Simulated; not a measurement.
# BeK3O8, r2SCAN: a self-consistent calculation at fixed positions

Program: an electronic-structure code (development build), plane waves with its own PAW datasets. The cell is a crystal's, with a point defect. It was generated, and needn't be a real material.

## Input

Lengths are in Å, energies in eV and positions fractional. Keys for the starting density, mixing and convergence are left out.

```yaml
crystal:
  lattice:
    - [-3.302564, 3.264667, 3.781364]
    - [3.273492, -3.323311, 3.807502]
    - [3.321345, 3.342092, -3.833197]
  atoms:
    - { symbol: Be, position: [0.993343, 0.000543, 0.975795] }
    - { symbol: K, position: [0.498789, 0.48461, 0.012896] }
    - { symbol: K, position: [0.741756, 0.236824, 0.48316] }
    - { symbol: K, position: [0.238195, 0.757109, 0.495776] }
    - { symbol: O, position: [0.30499, 0.316958, 0.275637] }
    - { symbol: O, position: [0.680336, 0.954758, 0.999851] }
    - { symbol: O, position: [0.052504, 0.067629, 0.746234] }
    - { symbol: O, position: [0.951469, 0.688, 0.005526] }
    - { symbol: O, position: [0.213549, 0.220933, 0.412246] }
    - { symbol: O, position: [0.782814, 0.195308, 0.018181] }
    - { symbol: O, position: [0.790309, 0.788919, 0.568533] }
    - { symbol: O, position: [0.186181, 0.775303, 0.992097] }
kpoints:
  mp_grid: { grid: [4, 4, 4], shift: [0.5, 0.5, 0.5] }
magnetization:
  spin_polarized: false
scf:
  occupations: { method: fermi_dirac }
  lower_state_search: "off"
hamiltonian:
  pseudopotentials: { kind: paw }
  xc: r2scan
basis:
  ecutwfc: 500
```

## Result

- Free energy: -9258.1712 eV per cell, -771.5143 eV per atom (its zero depends on the PAW datasets)
- Energy extrapolated to zero smearing: -9257.9429 eV per cell
- Valence electrons: 77
- k-points at the start of the run: 32
- Spin: not polarised

Electrons near each atom are the smooth valence density's integral over a sphere (radii in Å: Be 1.31, K 1.40, O 0.95). The spheres may overlap, only waves up to 11 Å⁻¹ are summed, and the values aren't ionic charges.

| Atom | Electrons |
|---|---|
| Be 1 | 2.97 |
| K 2 | 7.88 |
| K 3 | 7.88 |
| K 4 | 7.88 |
| O 5 | 5.70 |
| O 6 | 5.69 |
| O 7 | 5.56 |
| O 8 | 5.62 |
| O 9 | 5.67 |
| O 10 | 5.71 |
| O 11 | 5.51 |
| O 12 | 5.62 |

Long-wave Fourier components of the smooth valence density, as its integral over the cell times exp(-iG·r), in electrons:

| h k l | d, Å | Re | Im |
|---|---|---|---|
| 0 1 -1 | 5.021 | 6.06 | -1.15 |
| 1 0 -1 | 4.997 | 4.61 | -0.14 |
| 0 1 0 | 4.959 | 5.84 | -1.05 |
| 1 0 0 | 4.944 | 6.23 | 0.01 |
| 0 0 1 | 4.680 | 4.96 | -2.20 |
| 1 -1 0 | 4.654 | 5.17 | -0.15 |
| 1 1 -1 | 3.794 | 1.09 | 1.74 |
| 1 -1 1 | 3.303 | -0.81 | 0.01 |
| 1 -1 -1 | 3.297 | -1.25 | -0.58 |
| 1 1 -2 | 2.971 | 11.1 | 11.4 |
| 0 2 -1 | 2.949 | 11.2 | -8.23 |
| 2 0 -1 | 2.933 | 12.2 | -8.83 |
| 1 1 0 | 2.924 | 10.2 | 9.45 |
| 0 1 -2 | 2.774 | -7.88 | 10.8 |

This state isn't known to be the ground state.
